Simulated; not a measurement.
# Pb2Ag2, PBE: a self-consistent calculation at fixed positions

Program: an electronic-structure code (development build), plane waves with its own PAW datasets. The cell is a known structure type with other elements put in, then strained and with its atoms displaced. It was generated, and needn't be a real material.

## Input

Lengths are in Å, energies in eV and positions fractional. Keys for the starting density, mixing and convergence are left out.

```yaml
crystal:
  lattice:
    - [4.174715, 0.016425, 0.009193]
    - [-2.073133, 3.674265, 0.016702]
    - [0.012814, 0.034282, 5.841387]
  atoms:
    - { symbol: Pb, position: [0.327046, 0.649986, 0.257627] }
    - { symbol: Pb, position: [0.686739, 0.337058, 0.755174] }
    - { symbol: Ag, position: [0.003211, 0.997875, 0.994685] }
    - { symbol: Ag, position: [0.003442, 0.998699, 0.49218] }
kpoints:
  mp_grid: { grid: [5, 5, 3], shift: [0.5, 0.0, 0.5] }
magnetization:
  spin_polarized: false
scf:
  occupations: { method: fermi_dirac, width: 0.0337 }
  lower_state_search: "off"
hamiltonian:
  pseudopotentials: { kind: paw }
  xc: pbe
basis:
  ecutwfc: 420
```

## Result

- Free energy: -38992.8618 eV per cell, -9748.2154 eV per atom (its zero depends on the PAW datasets)
- Energy extrapolated to zero smearing: -38992.8561 eV per cell
- Valence electrons: 66
- k-points at the start of the run: 38
- Spin: not polarised

Electrons near each atom are the smooth valence density's integral over a sphere (radii in Å: Pb 1.40, Ag 1.40). The spheres may overlap, only waves up to 11 Å⁻¹ are summed, and the values aren't ionic charges.

| Atom | Electrons |
|---|---|
| Pb 1 | 12.13 |
| Pb 2 | 12.12 |
| Ag 3 | 18.22 |
| Ag 4 | 18.23 |

Long-wave Fourier components of the smooth valence density, as its integral over the cell times exp(-iG·r), in electrons:

| h k l | d, Å | Re | Im |
|---|---|---|---|
| 0 0 1 | 5.841 | -0.17 | -0.26 |
| 0 1 0 | 3.682 | 18.7 | -0.10 |
| 1 0 0 | 3.644 | 20.9 | -0.26 |
| 1 -1 0 | 3.620 | 19.2 | -0.13 |
| 0 1 1 | 3.131 | 13.0 | -0.13 |
| 1 0 1 | 3.105 | -13.9 | 0.97 |
| 0 1 -1 | 3.099 | -12.7 | -0.76 |
| 1 -1 -1 | 3.079 | -13.0 | 0.73 |
| 1 0 -1 | 3.078 | 13.9 | 0.18 |
| 1 -1 1 | 3.074 | 13.1 | -1.88 |
| 0 0 2 | 2.921 | 10.2 | 3.21 |
| 0 1 2 | 2.301 | 25.5 | 1.62 |
| 1 0 2 | 2.290 | 24.3 | 0.64 |
| 0 1 -2 | 2.275 | 25.4 | -0.69 |

This state isn't known to be the ground state.
